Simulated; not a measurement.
# Sn4P3CO12H4, r2SCAN: a self-consistent calculation at fixed positions

Program: an electronic-structure code (development build), plane waves with its own PAW datasets. The cell is a crystal's, with a point defect. It was generated, and needn't be a real material.

## Input

Lengths are in Å, energies in eV and positions fractional. Keys for the starting density, mixing and convergence are left out.

```yaml
crystal:
  lattice:
    - [4.715165, -0.002587, 4.056118]
    - [-3.456602, -6.183118, -0.130932]
    - [4.801253, -0.227023, -8.043671]
  atoms:
    - { symbol: Sn, position: [0.031579, 0.26972, 0.551972] }
    - { symbol: Sn, position: [0.025398, 0.269037, 0.050299] }
    - { symbol: Sn, position: [0.755524, 0.730682, 0.164656] }
    - { symbol: Sn, position: [0.752297, 0.726062, 0.665514] }
    - { symbol: P, position: [0.643421, 0.279583, 0.766653] }
    - { symbol: P, position: [0.63983, 0.278027, 0.269076] }
    - { symbol: C, position: [0.365736, 0.723858, 0.878906] }
    - { symbol: P, position: [0.364446, 0.726307, 0.380482] }
    - { symbol: O, position: [0.752025, 0.157776, 0.169426] }
    - { symbol: O, position: [0.754224, 0.158924, 0.667678] }
    - { symbol: O, position: [0.592566, 0.840207, 0.339208] }
    - { symbol: O, position: [0.599565, 0.83748, 0.840736] }
    - { symbol: O, position: [0.58074, 0.432614, 0.707124] }
    - { symbol: O, position: [0.577895, 0.433828, 0.203157] }
    - { symbol: O, position: [0.14664, 0.561674, 0.733182] }
    - { symbol: O, position: [0.142441, 0.557902, 0.235949] }
    - { symbol: O, position: [0.795691, 0.388481, 0.438977] }
    - { symbol: O, position: [0.7925, 0.385345, 0.93593] }
    - { symbol: O, position: [0.407649, 0.610521, 0.991439] }
    - { symbol: O, position: [0.406811, 0.612029, 0.494117] }
    - { symbol: H, position: [0.409391, 0.145021, 0.261245] }
    - { symbol: H, position: [0.404542, 0.141532, 0.762786] }
    - { symbol: H, position: [0.264626, 0.85611, 0.939243] }
    - { symbol: H, position: [0.263499, 0.858092, 0.439818] }
kpoints:
  mp_grid: { grid: [3, 3, 2], shift: [0.5, 0.0, 0.0] }
magnetization:
  spin_polarized: false
scf:
  occupations: { method: gaussian, width: 0.0127 }
  lower_state_search: "off"
hamiltonian:
  pseudopotentials: { kind: paw }
  xc: r2scan
total_charge: 2
basis:
  ecutwfc: 500
```

## Result

- Free energy: -33576.9136 eV per cell, -1399.0381 eV per atom (its zero depends on the PAW datasets)
- Energy extrapolated to zero smearing: -33576.9127 eV per cell
- Valence electrons: 149
- k-points at the start of the run: 10
- Spin: not polarised

Electrons near each atom are the smooth valence density's integral over a sphere (radii in Å: Sn 1.40, P 1.39, C 1.06, O 0.95, H 0.66). The spheres may overlap, only waves up to 11 Å⁻¹ are summed, and the values aren't ionic charges.

| Atom | Electrons |
|---|---|
| Sn 1 | 11.93 |
| Sn 2 | 11.92 |
| Sn 3 | 11.92 |
| Sn 4 | 11.94 |
| P 5 | 8.86 |
| P 6 | 8.53 |
| C 7 | 4.02 |
| P 8 | 8.57 |
| O 9 | 5.86 |
| O 10 | 5.87 |
| O 11 | 5.92 |
| O 12 | 5.64 |
| O 13 | 5.99 |
| O 14 | 5.93 |
| O 15 | 5.57 |
| O 16 | 5.81 |
| O 17 | 5.84 |
| O 18 | 5.86 |
| O 19 | 5.63 |
| O 20 | 5.90 |
| H 21 | 0.81 |
| H 22 | 0.76 |
| H 23 | 0.57 |
| H 24 | 0.78 |

Long-wave Fourier components of the smooth valence density, as its integral over the cell times exp(-iG·r), in electrons:

| h k l | d, Å | Re | Im |
|---|---|---|---|
| 0 0 1 | 8.790 | -0.47 | -0.08 |
| 0 1 0 | 6.236 | -32.2 | -0.91 |
| 0 1 -1 | 6.029 | -0.14 | 0.24 |
| 1 0 0 | 5.520 | -5.69 | 34.9 |
| 1 -1 0 | 5.479 | -4.38 | 34.8 |
| 1 0 -1 | 5.405 | 0.32 | 0.85 |
| 1 -1 -1 | 4.669 | 0.26 | -0.43 |
| 1 -1 1 | 4.631 | 0.46 | 0.35 |
| 0 1 1 | 4.480 | 0.25 | -0.63 |
| 0 0 2 | 4.395 | -10.3 | -20.9 |
| 0 1 -2 | 4.257 | 10.7 | -20.0 |
| 1 0 1 | 4.178 | -0.12 | 0.55 |
| 1 0 -2 | 4.031 | 0.46 | 0.19 |
| 1 1 -1 | 3.675 | -0.28 | -0.31 |

This state isn't known to be the ground state.
